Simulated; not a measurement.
# Se4TiCdCu2, r2SCAN: a self-consistent calculation at fixed positions

Program: an electronic-structure code (development build), plane waves with its own PAW datasets. The cell is a known structure type with other elements put in, at an estimated volume. It was generated, and needn't be a real material.

## Input

Lengths are in Å, energies in eV and positions fractional. Keys for the starting density, mixing and convergence are left out.

```yaml
crystal:
  lattice:
    - [0.0, 5.652236, 0.0]
    - [5.652236, 0.0, 0.0]
    - [2.826118, 2.826118, -5.524584]
  atoms:
    - { symbol: Se, position: [0.39975, 0.39975, 0.7247] }
    - { symbol: Se, position: [0.60025, 0.12445, 0.2753] }
    - { symbol: Se, position: [0.87555, 0.87555, 0.7247] }
    - { symbol: Se, position: [0.12445, 0.60025, 0.2753] }
    - { symbol: Ti, position: [0.5, 0.5, 0.0], spin: 1.0 }
    - { symbol: Cd, position: [0.0, 0.0, 0.0] }
    - { symbol: Cu, position: [0.75, 0.25, 0.5], spin: 1.0 }
    - { symbol: Cu, position: [0.25, 0.75, 0.5], spin: 1.0 }
kpoints:
  mp_grid: { grid: [4, 4, 3], shift: [0.5, 0.5, 0.5] }
magnetization:
  spin_polarized: true
scf:
  occupations: { method: fermi_dirac, width: 0.0509 }
hamiltonian:
  pseudopotentials: { kind: paw }
  xc: r2scan
basis:
  ecutwfc: 500
```

## Result

- Free energy: -45952.9544 eV per cell, -5744.1193 eV per atom (its zero depends on the PAW datasets)
- Energy extrapolated to zero smearing: -45952.9544 eV per cell
- Valence electrons: 134
- k-points at the start of the run: 16
- Spin: collinear, with every site's spin moment under 0.01 μB

Electrons near each atom are the smooth valence density's integral over a sphere (radii in Å: Se 1.40, Ti 1.40, Cd 1.40, Cu 1.40). The spheres may overlap, only waves up to 11 Å⁻¹ are summed, and the values aren't ionic charges.

| Atom | Electrons |
|---|---|
| Se 1 | 15.27 |
| Se 2 | 15.27 |
| Se 3 | 15.27 |
| Se 4 | 15.27 |
| Ti 5 | 10.92 |
| Cd 6 | 18.80 |
| Cu 7 | 18.71 |
| Cu 8 | 18.71 |

Long-wave Fourier components of the smooth valence density, as its integral over the cell times exp(-iG·r), in electrons:

| h k l | d, Å | Re | Im |
|---|---|---|---|
| 0 0 1 | 5.525 | -16.3 | 0.00 |
| 0 1 0 | 5.032 | 4.64 | 0.00 |
| 0 1 1 | 5.032 | 4.64 | 0.00 |
| 1 0 0 | 5.032 | 4.64 | 0.00 |
| 1 0 1 | 5.032 | 4.64 | 0.00 |
| 1 1 1 | 3.997 | -7.74 | 0.00 |
| 1 -1 0 | 3.997 | -7.74 | 0.00 |
| 1 1 0 | 3.238 | 51.8 | 45.0 |
| 1 1 2 | 3.238 | 51.8 | -45.0 |
| 1 -1 1 | 3.238 | 51.8 | 45.0 |
| 1 -1 -1 | 3.238 | 51.8 | -45.0 |
| 0 1 2 | 3.086 | 9.24 | 0.00 |
| 0 1 -1 | 3.086 | 9.24 | 0.00 |
| 1 0 2 | 3.086 | 9.24 | 0.00 |

This state isn't known to be the ground state.
